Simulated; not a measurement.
# K2H8Al2B, r2SCAN: a self-consistent calculation at fixed positions

Program: an electronic-structure code (development build), plane waves with its own PAW datasets. The cell is a crystal's, with a point defect. It was generated, and needn't be a real material.

## Input

Lengths are in Å, energies in eV and positions fractional. Keys for the starting density, mixing and convergence are left out.

```yaml
crystal:
  lattice:
    - [-0.005654, 5.504353, 0.097834]
    - [5.297402, -0.005654, -0.162054]
    - [2.834386, 2.635542, -6.377031]
  atoms:
    - { symbol: K, position: [0.375104, 0.126672, 0.750864] }
    - { symbol: K, position: [0.626579, 0.888355, 0.251505] }
    - { symbol: H, position: [0.871835, 0.809671, 0.93113] }
    - { symbol: H, position: [0.302698, 0.178051, 0.432255] }
    - { symbol: H, position: [0.697345, 0.275854, 0.910682] }
    - { symbol: H, position: [0.777078, 0.397698, 0.416337] }
    - { symbol: H, position: [0.111362, 0.205585, 0.079843] }
    - { symbol: H, position: [0.695965, 0.808151, 0.578473] }
    - { symbol: H, position: [0.308823, 0.712719, 0.08706] }
    - { symbol: H, position: [0.219715, 0.610649, 0.574083] }
    - { symbol: Al, position: [0.88184, 0.621138, 0.753014] }
    - { symbol: Al, position: [0.138808, 0.369548, 0.250282] }
    - { symbol: B, position: [0.946649, 0.569716, 0.031005] }
kpoints:
  mp_grid: { grid: [4, 4, 3], shift: [0.0, 0.0, 0.0] }
magnetization:
  spin_polarized: false
scf:
  occupations: { method: fermi_dirac }
  lower_state_search: "off"
hamiltonian:
  pseudopotentials: { kind: paw }
  xc: r2scan
basis:
  ecutwfc: 500
```

## Result

- Free energy: -4445.5047 eV per cell, -341.9619 eV per atom (its zero depends on the PAW datasets)
- Energy extrapolated to zero smearing: -4445.4486 eV per cell
- Valence electrons: 35
- k-points at the start of the run: 26
- Spin: not polarised

Electrons near each atom are the smooth valence density's integral over a sphere (radii in Å: K 1.40, H 0.66, Al 1.40, B 1.15). The spheres may overlap, only waves up to 11 Å⁻¹ are summed, and the values aren't ionic charges.

| Atom | Electrons |
|---|---|
| K 1 | 7.85 |
| K 2 | 7.87 |
| H 3 | 0.73 |
| H 4 | 0.64 |
| H 5 | 0.64 |
| H 6 | 0.59 |
| H 7 | 0.62 |
| H 8 | 0.62 |
| H 9 | 0.64 |
| H 10 | 0.62 |
| Al 11 | 2.07 |
| Al 12 | 2.07 |
| B 13 | 2.63 |

Long-wave Fourier components of the smooth valence density, as its integral over the cell times exp(-iG·r), in electrons:

| h k l | d, Å | Re | Im |
|---|---|---|---|
| 0 0 1 | 6.333 | 2.34 | -0.61 |
| 1 0 0 | 5.113 | -5.05 | 0.69 |
| 0 1 1 | 4.990 | 5.14 | 0.64 |
| 1 0 1 | 4.982 | 9.45 | 0.27 |
| 0 1 0 | 4.780 | 5.36 | 0.29 |
| 1 -1 0 | 3.814 | -1.84 | -1.14 |
| 1 1 1 | 3.812 | -1.20 | 0.56 |
| 1 0 -1 | 3.409 | -3.41 | 0.98 |
| 0 1 2 | 3.401 | -6.11 | 1.69 |
| 1 -1 -1 | 3.370 | -13.1 | -1.36 |
| 1 1 2 | 3.294 | 10.6 | 0.16 |
| 1 0 2 | 3.293 | 6.23 | -0.44 |
| 1 1 0 | 3.240 | -13.5 | 0.65 |
| 0 1 -1 | 3.207 | -6.42 | 0.56 |

This state isn't known to be the ground state.
